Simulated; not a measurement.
# Bi2CaC2O8, LDA: a self-consistent calculation at fixed positions

Program: an electronic-structure code (development build), plane waves with its own PAW datasets. The cell is a slab in vacuum. It was generated, and needn't be a real material.

## Input

Lengths are in Å, energies in eV and positions fractional. Keys for the starting density, mixing and convergence are left out.

```yaml
crystal:
  lattice:
    - [3.695185, 0.0, 0.0]
    - [1.764136, -12.06758, 0.0]
    - [0.0, 0.0, 12.477491]
  atoms:
    - { symbol: Bi, position: [0.714905, 0.600132, 0.025251] }
    - { symbol: Bi, position: [0.32651, 0.344834, 0.063642] }
    - { symbol: Ca, position: [0.544222, 0.906732, 0.169803] }
    - { symbol: C, position: [0.963018, 0.113643, 0.112992] }
    - { symbol: C, position: [0.160777, 0.692414, 0.243563] }
    - { symbol: O, position: [0.787382, 0.433563, 0.102966] }
    - { symbol: O, position: [0.320916, 0.382196, 0.249553] }
    - { symbol: O, position: [0.996257, 0.033604, 0.173084] }
    - { symbol: O, position: [0.936306, 0.115212, 0.013211] }
    - { symbol: O, position: [0.107131, 0.778063, 0.178749] }
    - { symbol: O, position: [0.074055, 0.837065, 0.071112] }
    - { symbol: O, position: [0.885481, 0.214733, 0.164383] }
    - { symbol: O, position: [0.213893, 0.59412, 0.188373] }
kpoints:
  mp_grid: { grid: [5, 2, 1], shift: [0.0, 0.0, 0.0] }
magnetization:
  spin_polarized: false
scf:
  occupations: { method: fermi_dirac }
  lower_state_search: "off"
hamiltonian:
  pseudopotentials: { kind: paw }
  xc: lda
basis:
  ecutwfc: 420
```

## Result

- Free energy: -30857.4586 eV per cell, -2373.6507 eV per atom (its zero depends on the PAW datasets)
- Energy extrapolated to zero smearing: -30857.3004 eV per cell
- Valence electrons: 96
- k-points at the start of the run: 6
- Spin: not polarised

Electrons near each atom are the smooth valence density's integral over a sphere (radii in Å: Bi 1.40, Ca 1.40, C 1.06, O 0.95). The spheres may overlap, only waves up to 11 Å⁻¹ are summed, and the values aren't ionic charges.

| Atom | Electrons |
|---|---|
| Bi 1 | 12.61 |
| Bi 2 | 12.67 |
| Ca 3 | 8.49 |
| C 4 | 6.08 |
| C 5 | 4.60 |
| O 6 | 5.57 |
| O 7 | 5.19 |
| O 8 | 6.04 |
| O 9 | 5.89 |
| O 10 | 5.94 |
| O 11 | 5.52 |
| O 12 | 5.70 |
| O 13 | 5.67 |

Long-wave Fourier components of the smooth valence density, as its integral over the cell times exp(-iG·r), in electrons:

| h k l | d, Å | Re | Im |
|---|---|---|---|
| 0 0 1 | 12.477 | 61.2 | -56.2 |
| 0 1 0 | 12.068 | -9.16 | -0.48 |
| 0 1 1 | 8.674 | -5.56 | -1.55 |
| 0 1 -1 | 8.674 | -8.81 | -3.88 |
| 0 0 2 | 6.239 | 4.85 | -51.9 |
| 0 2 0 | 6.034 | -0.26 | 2.82 |
| 0 1 2 | 5.542 | -9.47 | -6.85 |
| 0 1 -2 | 5.542 | -6.75 | -4.35 |
| 0 2 1 | 5.432 | 8.37 | 0.34 |
| 0 2 -1 | 5.432 | -6.10 | -2.52 |
| 0 2 2 | 4.337 | 9.45 | -6.44 |
| 0 2 -2 | 4.337 | -5.72 | -6.57 |
| 0 0 3 | 4.159 | -11.2 | -15.6 |
| 0 3 0 | 4.022 | 5.46 | -0.52 |

This state isn't known to be the ground state.
